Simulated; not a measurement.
# Se8Sc4Ta2, r2SCAN: a self-consistent calculation at fixed positions

Program: an electronic-structure code (development build), plane waves with its own PAW datasets. The cell is a known structure type with other elements put in, at an estimated volume. It was generated, and needn't be a real material.

## Input

Lengths are in Å, energies in eV and positions fractional. Keys for the starting density, mixing and convergence are left out.

```yaml
crystal:
  lattice:
    - [0.0, 5.581085, 5.581085]
    - [5.581085, 0.0, 5.581085]
    - [5.581085, 5.581085, 0.0]
  atoms:
    - { symbol: Se, position: [0.25737, 0.25737, 0.25737] }
    - { symbol: Se, position: [0.27211, 0.74263, 0.74263] }
    - { symbol: Se, position: [0.25737, 0.25737, 0.72789] }
    - { symbol: Se, position: [0.74263, 0.27211, 0.74263] }
    - { symbol: Se, position: [0.72789, 0.25737, 0.25737] }
    - { symbol: Se, position: [0.74263, 0.74263, 0.74263] }
    - { symbol: Se, position: [0.25737, 0.72789, 0.25737] }
    - { symbol: Se, position: [0.74263, 0.74263, 0.27211] }
    - { symbol: Sc, position: [0.5, 0.5, 0.5] }
    - { symbol: Sc, position: [0.0, 0.5, 0.5] }
    - { symbol: Sc, position: [0.5, 0.5, 0.0] }
    - { symbol: Sc, position: [0.5, 0.0, 0.5] }
    - { symbol: Ta, position: [0.125, 0.125, 0.125] }
    - { symbol: Ta, position: [0.875, 0.875, 0.875] }
kpoints:
  mp_grid: { grid: [3, 3, 3], shift: [0.0, 0.0, 0.0] }
magnetization:
  spin_polarized: false
scf:
  occupations: { method: fermi_dirac, width: 0.0202 }
  lower_state_search: "off"
hamiltonian:
  pseudopotentials: { kind: paw }
  xc: r2scan
basis:
  ecutwfc: 500
```

## Result

- Free energy: -72292.1430 eV per cell, -5163.7245 eV per atom (its zero depends on the PAW datasets)
- Energy extrapolated to zero smearing: -72292.1209 eV per cell
- Valence electrons: 198
- k-points at the start of the run: 4
- Spin: not polarised

Electrons near each atom are the smooth valence density's integral over a sphere (radii in Å: Se 1.40, Sc 1.40, Ta 1.40). The spheres may overlap, only waves up to 11 Å⁻¹ are summed, and the values aren't ionic charges.

| Atom | Electrons |
|---|---|
| Se 1 | 15.23 |
| Se 2 | 15.23 |
| Se 3 | 15.23 |
| Se 4 | 15.23 |
| Se 5 | 15.23 |
| Se 6 | 15.23 |
| Se 7 | 15.23 |
| Se 8 | 15.23 |
| Sc 9 | 9.51 |
| Sc 10 | 9.51 |
| Sc 11 | 9.51 |
| Sc 12 | 9.51 |
| Ta 13 | 11.07 |
| Ta 14 | 11.07 |

Long-wave Fourier components of the smooth valence density, as its integral over the cell times exp(-iG·r), in electrons:

| h k l | d, Å | Re | Im |
|---|---|---|---|
| 0 1 0 | 6.444 | -11.5 | 0.00 |
| 1 0 0 | 6.444 | -11.5 | 0.00 |
| 0 0 1 | 6.444 | -11.5 | 0.00 |
| 1 1 1 | 6.444 | 11.5 | 0.00 |
| 0 1 -1 | 3.946 | 17.6 | 0.00 |
| 1 0 -1 | 3.946 | 17.6 | 0.00 |
| 1 1 2 | 3.946 | -17.6 | 0.00 |
| 1 2 1 | 3.946 | -17.6 | 0.00 |
| 1 -1 0 | 3.946 | 17.6 | 0.00 |
| 2 1 1 | 3.946 | -17.6 | 0.00 |
| 0 1 2 | 3.365 | -22.0 | 0.00 |
| 0 2 1 | 3.365 | -22.0 | 0.00 |
| 1 0 2 | 3.365 | -22.0 | 0.00 |
| 1 1 -1 | 3.365 | 22.0 | 0.00 |

This state isn't known to be the ground state.
